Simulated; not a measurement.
# LaBi2O4I, r2SCAN: a self-consistent calculation at fixed positions

Program: an electronic-structure code (development build), plane waves with its own PAW datasets. The cell is strained, with displaced atoms. It was generated, and needn't be a real material.

## Input

Lengths are in Å, energies in eV and positions fractional. Keys for the starting density, mixing and convergence are left out.

```yaml
crystal:
  lattice:
    - [3.784521, 0.133524, 0.041765]
    - [0.133524, 4.132035, 0.009396]
    - [0.100796, 0.022676, 9.468658]
  atoms:
    - { symbol: La, position: [0.000553, 0.993879, 0.994064] }
    - { symbol: Bi, position: [0.478077, 0.47888, 0.737644] }
    - { symbol: Bi, position: [0.478155, 0.526717, 0.274656] }
    - { symbol: O, position: [0.482403, 0.003724, 0.866471] }
    - { symbol: O, position: [0.033653, 0.551321, 0.843098] }
    - { symbol: O, position: [0.479957, 0.018962, 0.147649] }
    - { symbol: O, position: [0.98746, 0.529284, 0.164372] }
    - { symbol: I, position: [0.022883, 0.983136, 0.509851] }
kpoints:
  mp_grid: { grid: [5, 5, 2], shift: [0.5, 0.5, 0.5] }
magnetization:
  spin_polarized: false
scf:
  occupations: { method: fermi_dirac }
  lower_state_search: "off"
hamiltonian:
  pseudopotentials: { kind: paw }
  xc: r2scan
basis:
  ecutwfc: 500
```

## Result

- Free energy: -40893.3502 eV per cell, -5111.6688 eV per atom (its zero depends on the PAW datasets)
- Energy extrapolated to zero smearing: -40893.3502 eV per cell
- Valence electrons: 82
- k-points at the start of the run: 25
- Spin: not polarised

Electrons near each atom are the smooth valence density's integral over a sphere (radii in Å: La 1.40, Bi 1.40, O 0.95, I 1.40). The spheres may overlap, only waves up to 11 Å⁻¹ are summed, and the values aren't ionic charges.

| Atom | Electrons |
|---|---|
| La 1 | 8.44 |
| Bi 2 | 12.84 |
| Bi 3 | 12.70 |
| O 4 | 5.77 |
| O 5 | 5.82 |
| O 6 | 5.69 |
| O 7 | 5.73 |
| I 8 | 15.16 |

Long-wave Fourier components of the smooth valence density, as the integral over the cell of the density times exp(-iG·r), in electrons:

| h k l | d, Å | Re | Im |
|---|---|---|---|
| 0 0 1 | 9.467 | 4.27 | 0.95 |
| 0 0 2 | 4.734 | -7.86 | 0.85 |
| 0 1 0 | 4.125 | -0.83 | 3.80 |
| 0 1 1 | 3.786 | -0.92 | 0.53 |
| 1 0 0 | 3.778 | -1.41 | -6.20 |
| 0 1 -1 | 3.776 | -4.50 | -1.12 |
| 1 0 1 | 3.535 | -3.78 | 1.67 |
| 1 0 -1 | 3.483 | -6.13 | -0.10 |
| 0 0 3 | 3.156 | -17.8 | 3.55 |
| 0 1 2 | 3.115 | 30.9 | -1.82 |
| 0 1 -2 | 3.104 | 33.7 | 2.23 |
| 1 0 2 | 2.984 | 28.0 | -1.20 |
| 1 0 -2 | 2.922 | 25.0 | 3.08 |
| 1 1 0 | 2.884 | 11.2 | 3.84 |

This state isn't known to be the ground state.
